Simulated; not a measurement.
# Au4Zn4P6, r2SCAN: a self-consistent calculation at fixed positions

Program: an electronic-structure code (development build), plane waves with its own PAW datasets. The cell is disordered. It was generated, and needn't be a real material.

## Input

Lengths are in Å, energies in eV and positions fractional. Keys for the starting density, mixing and convergence are left out.

```yaml
crystal:
  lattice:
    - [5.922838, -0.627595, 1.451875]
    - [1.454239, 6.426414, 0.151036]
    - [-1.287651, 0.5518, 6.060019]
  atoms:
    - { symbol: Au, position: [0.290901, 0.207922, 0.043869] }
    - { symbol: Au, position: [0.503931, 0.478351, 0.774994] }
    - { symbol: Au, position: [0.804351, 0.112669, 0.792473] }
    - { symbol: Au, position: [0.988136, 0.590092, 0.190981] }
    - { symbol: Zn, position: [0.138498, 0.762518, 0.82463] }
    - { symbol: Zn, position: [0.670408, 0.945252, 0.398803] }
    - { symbol: Zn, position: [0.558538, 0.756591, 0.068003] }
    - { symbol: Zn, position: [0.813393, 0.29677, 0.40018] }
    - { symbol: P, position: [0.865692, 0.605454, 0.612555] }
    - { symbol: P, position: [0.179899, 0.070526, 0.442452] }
    - { symbol: P, position: [0.434766, 0.975854, 0.730946] }
    - { symbol: P, position: [0.986983, 0.977945, 0.142117] }
    - { symbol: P, position: [0.365425, 0.720651, 0.437798] }
    - { symbol: P, position: [0.397743, 0.354528, 0.401918] }
kpoints:
  mp_grid: { grid: [3, 3, 3], shift: [0.0, 0.0, 0.5] }
magnetization:
  spin_polarized: false
scf:
  occupations: { method: fermi_dirac, width: 0.0123 }
  lower_state_search: "off"
hamiltonian:
  pseudopotentials: { kind: paw }
  xc: r2scan
basis:
  ecutwfc: 500
```

## Result

- Free energy: -70506.6969 eV per cell, -5036.1926 eV per atom (its zero depends on the PAW datasets)
- Energy extrapolated to zero smearing: -70506.6957 eV per cell
- Valence electrons: 154
- k-points at the start of the run: 14
- Spin: not polarised

Electrons near each atom are the smooth valence density's integral over a sphere (radii in Å: Au 1.40, Zn 1.40, P 1.39). The spheres may overlap, only waves up to 11 Å⁻¹ are summed, and the values aren't ionic charges.

| Atom | Electrons |
|---|---|
| Au 1 | 17.87 |
| Au 2 | 17.89 |
| Au 3 | 17.85 |
| Au 4 | 17.86 |
| Zn 5 | 11.29 |
| Zn 6 | 11.36 |
| Zn 7 | 11.15 |
| Zn 8 | 11.38 |
| P 9 | 4.32 |
| P 10 | 4.64 |
| P 11 | 4.64 |
| P 12 | 4.66 |
| P 13 | 4.55 |
| P 14 | 4.48 |

Long-wave Fourier components of the smooth valence density, as its integral over the cell times exp(-iG·r), in electrons:

| h k l | d, Å | Re | Im |
|---|---|---|---|
| 0 1 0 | 6.532 | -0.30 | -2.95 |
| 0 0 1 | 6.207 | 15.2 | 3.29 |
| 1 0 0 | 6.086 | -3.87 | 9.33 |
| 1 1 0 | 4.740 | 4.09 | 10.2 |
| 0 1 1 | 4.643 | 2.97 | 6.86 |
| 1 0 1 | 4.377 | -1.80 | -34.3 |
| 0 1 -1 | 4.368 | -6.36 | 0.66 |
| 1 0 -1 | 4.315 | 0.14 | -4.88 |
| 1 -1 0 | 4.213 | -1.71 | 4.15 |
| 1 1 1 | 3.872 | -19.1 | 43.6 |
| 1 1 -1 | 3.670 | -2.57 | -40.2 |
| 1 -1 -1 | 3.534 | 18.0 | -16.2 |
| 1 -1 1 | 3.439 | 13.6 | 1.34 |
| 0 2 0 | 3.266 | -6.18 | -15.3 |

This state isn't known to be the ground state.
